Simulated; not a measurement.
# Dy4As4Te4, PBE: a self-consistent calculation at fixed positions

Program: an electronic-structure code (development build), plane waves with its own PAW datasets. The cell matches entry 4321153 of the Crystallography Open Database, at 1.028 times its volume per atom.

## Input

Lengths are in Å, energies in eV and positions fractional. Keys for the starting density, mixing and convergence are left out.

```yaml
crystal:
  lattice:
    - [7.565029, 0.0, 0.0]
    - [0.0, 4.062149, 0.0]
    - [0.0, 0.0, 9.920502]
  atoms:
    - { symbol: Dy, position: [0.22995, 0.25, 0.34109] }
    - { symbol: Dy, position: [0.27005, 0.75, 0.84109] }
    - { symbol: Dy, position: [0.72995, 0.25, 0.15891] }
    - { symbol: Dy, position: [0.77005, 0.75, 0.65891] }
    - { symbol: As, position: [0.09664, 0.25, 0.03949] }
    - { symbol: As, position: [0.40336, 0.75, 0.53949] }
    - { symbol: As, position: [0.59664, 0.25, 0.46051] }
    - { symbol: As, position: [0.90336, 0.75, 0.96051] }
    - { symbol: Te, position: [0.08512, 0.25, 0.64832] }
    - { symbol: Te, position: [0.41488, 0.75, 0.14832] }
    - { symbol: Te, position: [0.58512, 0.25, 0.85168] }
    - { symbol: Te, position: [0.91488, 0.75, 0.35168] }
kpoints:
  mp_grid: { grid: [3, 5, 2], shift: [0.5, 0.0, 0.5] }
magnetization:
  spin_polarized: false
scf:
  occupations: { method: fermi_dirac }
  lower_state_search: "off"
hamiltonian:
  pseudopotentials: { kind: paw }
  xc: pbe
basis:
  ecutwfc: 420
```

## Result

- Free energy: -89764.6175 eV per cell, -7480.3848 eV per atom (its zero depends on the PAW datasets)
- Energy extrapolated to zero smearing: -89763.0859 eV per cell
- Valence electrons: 204
- k-points at the start of the run: 6
- Spin: not polarised

Electrons near each atom are the smooth valence density's integral over a sphere (radii in Å: Dy 1.40, As 1.40, Te 1.40). The spheres may overlap, only waves up to 11 Å⁻¹ are summed, and the values aren't ionic charges.

| Atom | Electrons |
|---|---|
| Dy 1 | 17.88 |
| Dy 2 | 17.88 |
| Dy 3 | 17.88 |
| Dy 4 | 17.88 |
| As 5 | 13.98 |
| As 6 | 13.98 |
| As 7 | 13.98 |
| As 8 | 13.98 |
| Te 9 | 14.19 |
| Te 10 | 14.19 |
| Te 11 | 14.19 |
| Te 12 | 14.19 |

Long-wave Fourier components of the smooth valence density, as its integral over the cell times exp(-iG·r), in electrons:

| h k l | d, Å | Re | Im |
|---|---|---|---|
| 1 0 1 | 6.016 | 9.59 | 0.00 |
| 1 0 -1 | 6.016 | 9.59 | 0.00 |
| 0 0 2 | 4.960 | 2.65 | 0.00 |
| 1 0 2 | 4.148 | 19.1 | 0.00 |
| 1 0 -2 | 4.148 | -19.1 | 0.00 |
| 2 0 0 | 3.783 | -18.8 | 0.00 |
| 0 1 1 | 3.759 | -24.2 | 0.00 |
| 0 1 -1 | 3.759 | 24.2 | 0.00 |
| 2 0 1 | 3.534 | 8.33 | 0.00 |
| 2 0 -1 | 3.534 | -8.33 | 0.00 |
| 1 1 1 | 3.366 | 17.9 | 0.00 |
| 1 1 -1 | 3.366 | 17.9 | 0.00 |
| 1 -1 1 | 3.366 | -17.9 | 0.00 |
| 1 -1 -1 | 3.366 | -17.9 | 0.00 |

This state isn't known to be the ground state.
